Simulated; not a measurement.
# Mo4S8Ga, a composed functional: a self-consistent calculation at fixed positions

Program: an electronic-structure code (development build), plane waves with its own PAW datasets. The cell matches entry 1008242 of the Crystallography Open Database, at 1.041 times its volume per atom.

## Input

Lengths are in Å, energies in eV and positions fractional. Keys for the starting density, mixing and convergence are left out.

```yaml
crystal:
  lattice:
    - [0.0, 4.93607925, 4.93607925]
    - [4.93607925, 0.0, 4.93607925]
    - [4.93607925, 4.93607925, 0.0]
  atoms:
    - { symbol: Mo, position: [0.3974, 0.3974, 0.3974] }
    - { symbol: Mo, position: [0.8078, 0.3974, 0.3974] }
    - { symbol: Mo, position: [0.3974, 0.3974, 0.8078] }
    - { symbol: Mo, position: [0.3974, 0.8078, 0.3974] }
    - { symbol: S, position: [0.6343, 0.6343, 0.6343] }
    - { symbol: S, position: [0.0971, 0.6343, 0.6343] }
    - { symbol: S, position: [0.6343, 0.6343, 0.0971] }
    - { symbol: S, position: [0.6343, 0.0971, 0.6343] }
    - { symbol: S, position: [0.135, 0.135, 0.135] }
    - { symbol: S, position: [0.595, 0.135, 0.135] }
    - { symbol: S, position: [0.135, 0.135, 0.595] }
    - { symbol: S, position: [0.135, 0.595, 0.135] }
    - { symbol: Ga, position: [0.0, 0.0, 0.0] }
kpoints:
  mp_grid: { grid: [3, 3, 3], shift: [0.0, 0.0, 0.0] }
magnetization:
  spin_polarized: false
scf:
  occupations: { method: fermi_dirac }
  lower_state_search: "off"
hamiltonian:
  pseudopotentials: { kind: paw }
  xc: { exchange: pbe, correlation: pbe }
basis:
  ecutwfc: 420
```

## Result

- Free energy: -30833.9002 eV per cell, -2371.8385 eV per atom (its zero depends on the PAW datasets)
- Energy extrapolated to zero smearing: -30833.7821 eV per cell
- Valence electrons: 117
- k-points at the start of the run: 4
- Spin: not polarised

Electrons near each atom are the smooth valence density's integral over a sphere (radii in Å: Mo 1.40, S 1.32, Ga 1.40). The spheres may overlap, only waves up to 11 Å⁻¹ are summed, and the values aren't ionic charges.

| Atom | Electrons |
|---|---|
| Mo 1 | 12.79 |
| Mo 2 | 12.79 |
| Mo 3 | 12.79 |
| Mo 4 | 12.79 |
| S 5 | 5.50 |
| S 6 | 5.50 |
| S 7 | 5.50 |
| S 8 | 5.50 |
| S 9 | 5.40 |
| S 10 | 5.40 |
| S 11 | 5.40 |
| S 12 | 5.40 |
| Ga 13 | 12.23 |

Long-wave Fourier components of the smooth valence density, as its integral over the cell times exp(-iG·r), in electrons:

| h k l | d, Å | Re | Im |
|---|---|---|---|
| 0 0 1 | 5.700 | -12.5 | -10.1 |
| 0 1 0 | 5.700 | -12.5 | -10.1 |
| 1 0 0 | 5.700 | -12.5 | -10.1 |
| 1 1 1 | 5.700 | -12.5 | 10.1 |
| 0 1 1 | 4.936 | 19.0 | 0.00 |
| 1 0 1 | 4.936 | 19.0 | 0.00 |
| 1 1 0 | 4.936 | 19.0 | 0.00 |
| 1 2 1 | 3.490 | 12.8 | 0.00 |
| 2 1 1 | 3.490 | 12.8 | 0.00 |
| 0 1 -1 | 3.490 | 12.8 | 0.00 |
| 1 0 -1 | 3.490 | 12.8 | 0.00 |
| 1 1 2 | 3.490 | 12.8 | 0.00 |
| 1 -1 0 | 3.490 | 12.8 | 0.00 |
| 0 1 2 | 2.977 | 15.8 | -10.3 |

This state isn't known to be the ground state.
